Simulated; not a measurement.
# Cl6Os2LiTb, PBE: a self-consistent calculation at fixed positions

Program: an electronic-structure code (development build), plane waves with its own PAW datasets. The cell is a known structure type with other elements put in, at an estimated volume. It was generated, and needn't be a real material.

## Input

Lengths are in Å, energies in eV and positions fractional. Keys for the starting density, mixing and convergence are left out.

```yaml
crystal:
  lattice:
    - [0.0, 4.95361588, 4.95361588]
    - [4.95361588, 0.0, 4.95361588]
    - [4.95361588, 4.95361588, 0.0]
  atoms:
    - { symbol: Cl, position: [0.75, 0.25, 0.25] }
    - { symbol: Cl, position: [0.25, 0.75, 0.25] }
    - { symbol: Cl, position: [0.25, 0.75, 0.75] }
    - { symbol: Cl, position: [0.75, 0.25, 0.75] }
    - { symbol: Cl, position: [0.25, 0.25, 0.75] }
    - { symbol: Cl, position: [0.75, 0.75, 0.25] }
    - { symbol: Os, position: [0.25, 0.25, 0.25] }
    - { symbol: Os, position: [0.75, 0.75, 0.75] }
    - { symbol: Li, position: [0.5, 0.5, 0.5] }
    - { symbol: Tb, position: [0.0, 0.0, 0.0] }
kpoints:
  mp_grid: { grid: [3, 3, 3], shift: [0.0, 0.0, 0.0] }
magnetization:
  spin_polarized: true
scf:
  occupations: { method: fermi_dirac }
hamiltonian:
  pseudopotentials: { kind: paw }
  xc: pbe
basis:
  ecutwfc: 420
```

## Result

- Free energy: -39393.3946 eV per cell, -3939.3395 eV per atom (its zero depends on the PAW datasets)
- Energy extrapolated to zero smearing: -39393.2108 eV per cell
- Valence electrons: 96
- k-points at the start of the run: 4
- Spin: collinear
- Total spin moment of the cell: about 15.9 μB

Electrons near each atom are the smooth valence density's integral over a sphere (radii in Å: Cl 1.28, Os 1.40, Li 1.40, Tb 1.40). The spheres may overlap, only waves up to 11 Å⁻¹ are summed, and the values aren't ionic charges. The spin moments are the program's own, from other spheres that don't overlap.

| Atom | Electrons | Spin moment, μB |
|---|---|---|
| Cl 1 | 6.26 | 0.11 |
| Cl 2 | 6.26 | 0.11 |
| Cl 3 | 6.26 | 0.11 |
| Cl 4 | 6.26 | 0.11 |
| Cl 5 | 6.26 | 0.11 |
| Cl 6 | 6.26 | 0.11 |
| Os 7 | 13.94 | 4.14 |
| Os 8 | 13.94 | 4.14 |
| Li 9 | 2.81 | 0.00 |
| Tb 10 | 17.04 | 5.94 |

Long-wave Fourier components of the smooth valence density, as its integral over the cell times exp(-iG·r), in electrons:

| h k l | d, Å | Re | Im |
|---|---|---|---|
| 0 0 1 | 5.720 | 13.5 | 0.00 |
| 0 1 0 | 5.720 | 13.5 | 0.00 |
| 1 0 0 | 5.720 | 13.5 | 0.00 |
| 1 1 1 | 5.720 | 13.5 | 0.00 |
| 1 1 0 | 4.954 | 3.31 | 0.00 |
| 0 1 1 | 4.954 | 3.31 | 0.00 |
| 1 0 1 | 4.954 | 3.31 | 0.00 |
| 1 2 1 | 3.503 | 26.7 | 0.00 |
| 2 1 1 | 3.503 | 26.7 | 0.00 |
| 1 -1 0 | 3.503 | 26.7 | 0.00 |
| 0 1 -1 | 3.503 | 26.7 | 0.00 |
| 1 0 -1 | 3.503 | 26.7 | 0.00 |
| 1 1 2 | 3.503 | 26.7 | 0.00 |
| 1 2 0 | 2.987 | 9.63 | 0.00 |

This state isn't known to be the ground state. An open f shell has many self-consistent states, and a run often ends in a higher one.
